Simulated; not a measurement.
# Ni8Er2Li2, PBEsol: a self-consistent calculation at fixed positions

Program: an electronic-structure code (development build), plane waves with its own PAW datasets. The cell is a known structure type with other elements put in, at an estimated volume. It was generated, and needn't be a real material.

## Input

Lengths are in Å, energies in eV and positions fractional. Keys for the starting density, mixing and convergence are left out.

```yaml
crystal:
  lattice:
    - [7.65099486, 0.0, 0.0]
    - [-1.91274921, 3.31297927, 0.0]
    - [0.0, 0.0, 6.08953172]
  atoms:
    - { symbol: Ni, position: [0.33335, 0.3333, 0.22249] }
    - { symbol: Ni, position: [0.83335, 0.3333, 0.22249] }
    - { symbol: Ni, position: [0.3333, 0.3333, 0.77751] }
    - { symbol: Ni, position: [0.8333, 0.3333, 0.77751] }
    - { symbol: Ni, position: [0.16665, 0.6667, 0.30839] }
    - { symbol: Ni, position: [0.66665, 0.6667, 0.30839] }
    - { symbol: Ni, position: [0.1667, 0.6667, 0.69161] }
    - { symbol: Ni, position: [0.6667, 0.6667, 0.69161] }
    - { symbol: Er, position: [0.0, 0.0, 0.0] }
    - { symbol: Er, position: [0.5, 0.0, 0.0] }
    - { symbol: Li, position: [0.0, 0.0, 0.5] }
    - { symbol: Li, position: [0.5, 0.0, 0.5] }
  symmetry: { detect: false, time_reversal: true }
kpoints:
  mp_grid: { grid: [3, 5, 3], shift: [0.5, 0.0, 0.5] }
magnetization:
  spin_polarized: true
scf:
  occupations: { method: fermi_dirac }
  lower_state_search: "off"
hamiltonian:
  pseudopotentials: { kind: paw }
  xc: pbesol
basis:
  ecutwfc: 420
```

## Result

- Free energy: -70791.4951 eV per cell, -5899.2913 eV per atom (its zero depends on the PAW datasets)
- Energy extrapolated to zero smearing: -70791.2296 eV per cell
- Valence electrons: 194
- k-points at the start of the run: 23
- Spin: collinear
- Total spin moment of the cell: about 6.1 μB

Electrons near each atom are the smooth valence density's integral over a sphere (radii in Å: Ni 1.38, Er 1.40, Li 1.40). The spheres may overlap, only waves up to 11 Å⁻¹ are summed, and the values aren't ionic charges. The spin moments are the program's own, from other spheres that don't overlap.

| Atom | Electrons | Spin moment, μB |
|---|---|---|
| Ni 1 | 18.02 | 0.09 |
| Ni 2 | 18.02 | 0.09 |
| Ni 3 | 18.02 | 0.11 |
| Ni 4 | 18.02 | 0.11 |
| Ni 5 | 17.93 | 0.09 |
| Ni 6 | 17.93 | 0.09 |
| Ni 7 | 17.93 | 0.12 |
| Ni 8 | 17.93 | 0.12 |
| Er 9 | 20.37 | 2.68 |
| Er 10 | 20.37 | 2.68 |
| Li 11 | 3.22 | -0.01 |
| Li 12 | 3.22 | -0.01 |

Long-wave Fourier components of the smooth valence density, as its integral over the cell times exp(-iG·r), in electrons:

| h k l | d, Å | Re | Im |
|---|---|---|---|
| 0 0 1 | 6.090 | 21.3 | 0.00 |
| 0 1 0 | 3.313 | -22.1 | -0.04 |
| 2 -1 0 | 3.313 | -22.2 | -0.04 |
| 2 0 0 | 3.313 | -22.2 | 0.04 |
| 0 0 2 | 3.045 | -59.2 | 0.00 |
| 0 1 1 | 2.910 | 29.6 | -24.7 |
| 0 1 -1 | 2.910 | 29.6 | -24.7 |
| 2 -1 1 | 2.910 | 29.6 | -24.6 |
| 2 -1 -1 | 2.910 | 29.6 | -24.7 |
| 2 0 1 | 2.910 | 29.6 | 24.6 |
| 2 0 -1 | 2.910 | 29.6 | 24.7 |
| 0 1 2 | 2.242 | 64.4 | 7.73 |
| 0 1 -2 | 2.242 | 64.5 | 7.73 |
| 2 -1 2 | 2.242 | 64.5 | 7.73 |

This state isn't known to be the ground state. An open f shell has many self-consistent states, and a run often ends in a higher one.
